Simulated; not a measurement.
# Pr2Ir2AlC, PBE: a self-consistent calculation at fixed positions

Program: an electronic-structure code (development build), plane waves with its own PAW datasets. The cell is a known structure type with other elements put in, then strained and with its atoms displaced. It was generated, and needn't be a real material.

## Input

Lengths are in Å, energies in eV and positions fractional. Keys for the starting density, mixing and convergence are left out.

```yaml
crystal:
  lattice:
    - [-2.164403, 3.223126, 4.621799]
    - [4.169848, -0.139932, 0.022544]
    - [1.957159, 3.027831, -4.583518]
  atoms:
    - { symbol: Pr, position: [0.185255, 0.696243, 0.772144] }
    - { symbol: Pr, position: [0.828728, 0.322933, 0.180061] }
    - { symbol: Ir, position: [0.314391, 0.043517, 0.290546] }
    - { symbol: Ir, position: [0.736253, 0.060864, 0.72718] }
    - { symbol: Al, position: [0.48527, 0.515749, 0.498775] }
    - { symbol: C, position: [0.032701, 0.998577, 0.027329] }
kpoints:
  mp_grid: { grid: [4, 5, 4], shift: [0.5, 0.5, 0.0] }
magnetization:
  spin_polarized: false
scf:
  occupations: { method: fermi_dirac }
  lower_state_search: "off"
hamiltonian:
  pseudopotentials: { kind: paw }
  xc: pbe
basis:
  ecutwfc: 420
```

## Result

- Free energy: -38529.7227 eV per cell, -6421.6204 eV per atom (its zero depends on the PAW datasets)
- Energy extrapolated to zero smearing: -38529.2679 eV per cell
- Valence electrons: 67
- k-points at the start of the run: 40
- Spin: not polarised

Electrons near each atom are the smooth valence density's integral over a sphere (radii in Å: Pr 1.40, Ir 1.40, Al 1.40, C 1.06). The spheres may overlap, only waves up to 11 Å⁻¹ are summed, and the values aren't ionic charges.

| Atom | Electrons |
|---|---|
| Pr 1 | 10.43 |
| Pr 2 | 10.45 |
| Ir 3 | 16.72 |
| Ir 4 | 16.32 |
| Al 5 | 2.60 |
| C 6 | 4.42 |

Long-wave Fourier components of the smooth valence density, as its integral over the cell times exp(-iG·r), in electrons:

| h k l | d, Å | Re | Im |
|---|---|---|---|
| 1 0 0 | 5.200 | 2.94 | -0.13 |
| 0 0 1 | 5.139 | 1.25 | 0.55 |
| 1 0 -1 | 4.614 | 18.8 | -0.23 |
| 0 1 0 | 3.811 | 18.9 | -7.38 |
| 1 -1 -1 | 3.779 | 20.2 | 5.70 |
| 1 -1 0 | 3.575 | -17.1 | -1.77 |
| 0 1 1 | 3.361 | -12.4 | -0.45 |
| 1 0 1 | 3.120 | -3.85 | 4.49 |
| 0 1 -1 | 2.829 | 5.84 | -0.06 |
| 2 -1 -1 | 2.822 | 3.30 | -2.13 |
| 2 0 -1 | 2.773 | -12.2 | 2.97 |
| 1 0 -2 | 2.745 | -8.83 | 3.25 |
| 1 1 0 | 2.737 | 5.82 | 0.44 |
| 1 -1 -2 | 2.696 | 8.08 | -2.27 |

This state isn't known to be the ground state.
